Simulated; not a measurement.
# Bi2Se7O4LuCs2Zr2Cu2, a composed functional +U: a self-consistent calculation at fixed positions

Program: an electronic-structure code (development build), plane waves with its own PAW datasets. The cell is a stack of two films. It was generated, and needn't be a real material.

## Input

Lengths are in Å, energies in eV and positions fractional. Keys for the starting density, mixing and convergence are left out.

```yaml
crystal:
  lattice:
    - [3.856434, -0.002181, -0.015613]
    - [0.981909, 8.944087, 0.05007]
    - [-0.054721, 0.081072, 13.499498]
  atoms:
    - { symbol: Bi, position: [0.165102, 0.696971, 0.230384] }
    - { symbol: Bi, position: [0.1828, 0.258692, 0.09737] }
    - { symbol: Se, position: [0.705756, 0.534052, 0.017135] }
    - { symbol: O, position: [0.692379, 0.786813, 0.27754] }
    - { symbol: O, position: [0.205475, 0.848065, 0.12009] }
    - { symbol: O, position: [0.7132, 0.175585, 0.07248] }
    - { symbol: O, position: [0.159035, 0.122935, 0.191489] }
    - { symbol: Lu, position: [0.63992, 0.979355, 0.180138] }
    - { symbol: Cs, position: [0.035814, 0.367848, 0.36629] }
    - { symbol: Cs, position: [0.571603, 0.339415, 0.730777] }
    - { symbol: Zr, position: [0.304232, 0.82676, 0.547098] }
    - { symbol: Zr, position: [0.26904, 0.839158, 0.896596] }
    - { symbol: Cu, position: [0.748129, 0.922164, 0.380362] }
    - { symbol: Cu, position: [0.795252, 0.779776, 0.713647] }
    - { symbol: Se, position: [0.619936, 0.088769, 0.509] }
    - { symbol: Se, position: [0.919005, 0.623376, 0.866128] }
    - { symbol: Se, position: [0.880189, 0.617907, 0.59589] }
    - { symbol: Se, position: [0.643342, 0.080961, 0.925194] }
    - { symbol: Se, position: [0.374474, 0.734838, 0.395405] }
    - { symbol: Se, position: [0.189572, 0.952223, 0.729706] }
kpoints:
  mp_grid: { grid: [5, 2, 2], shift: [0.5, 0.5, 0.5] }
magnetization:
  spin_polarized: false
scf:
  occupations: { method: fermi_dirac }
  lower_state_search: "off"
hamiltonian:
  pseudopotentials: { kind: paw }
  xc: { exchange: r2scan, correlation: pbesol }
  hubbard:
    projectors: all-electron-ortho-atomic
    sites: [{ species: Cu, l: d, u_eff: 2.21 }]
basis:
  ecutwfc: 500
```

## Result

- Free energy: -113347.8183 eV per cell, -5667.3909 eV per atom (its zero depends on the PAW datasets)
- Energy extrapolated to zero smearing: -113347.7245 eV per cell
- Valence electrons: 271
- k-points at the start of the run: 10
- Spin: not polarised

Electrons near each atom are the smooth valence density's integral over a sphere (radii in Å: Bi 1.40, Se 1.40, O 0.95, Lu 1.40, Cs 1.40, Zr 1.40, Cu 1.40). The spheres may overlap, only waves up to 11 Å⁻¹ are summed, and the values aren't ionic charges.

| Atom | Electrons |
|---|---|
| Bi 1 | 13.21 |
| Bi 2 | 13.52 |
| Se 3 | 15.00 |
| O 4 | 5.94 |
| O 5 | 5.72 |
| O 6 | 5.84 |
| O 7 | 5.99 |
| Lu 8 | 23.01 |
| Cs 9 | 6.70 |
| Cs 10 | 6.69 |
| Zr 11 | 10.15 |
| Zr 12 | 9.92 |
| Cu 13 | 19.01 |
| Cu 14 | 18.97 |
| Se 15 | 15.08 |
| Se 16 | 15.28 |
| Se 17 | 15.32 |
| Se 18 | 15.03 |
| Se 19 | 15.82 |
| Se 20 | 15.33 |

Eigenvalues of the Hubbard occupation matrices (for one spin):

- Cu 13 3d: 0.93 0.98 0.99 0.99 0.99
- Cu 14 3d: 0.95 0.98 0.98 0.99 0.99

Long-wave Fourier components of the smooth valence density, as its integral over the cell times exp(-iG·r), in electrons:

| h k l | d, Å | Re | Im |
|---|---|---|---|
| 0 0 1 | 13.498 | 5.41 | -11.9 |
| 0 1 0 | 8.944 | 53.1 | 65.0 |
| 0 1 1 | 7.498 | -20.6 | -47.1 |
| 0 1 -1 | 7.415 | 3.26 | -9.80 |
| 0 0 2 | 6.749 | -8.55 | -7.21 |
| 0 1 2 | 5.419 | -34.6 | -31.4 |
| 0 1 -2 | 5.356 | 1.92 | -25.9 |
| 0 0 3 | 4.500 | -8.35 | -10.2 |
| 0 2 0 | 4.472 | -1.56 | -9.05 |
| 0 2 1 | 4.261 | 22.3 | -17.5 |
| 0 2 -1 | 4.230 | 7.18 | -14.6 |
| 0 1 3 | 4.039 | -41.7 | 2.04 |
| 0 1 -3 | 4.000 | -17.6 | 22.1 |
| 1 0 0 | 3.833 | -5.35 | 40.3 |

This state isn't known to be the ground state.
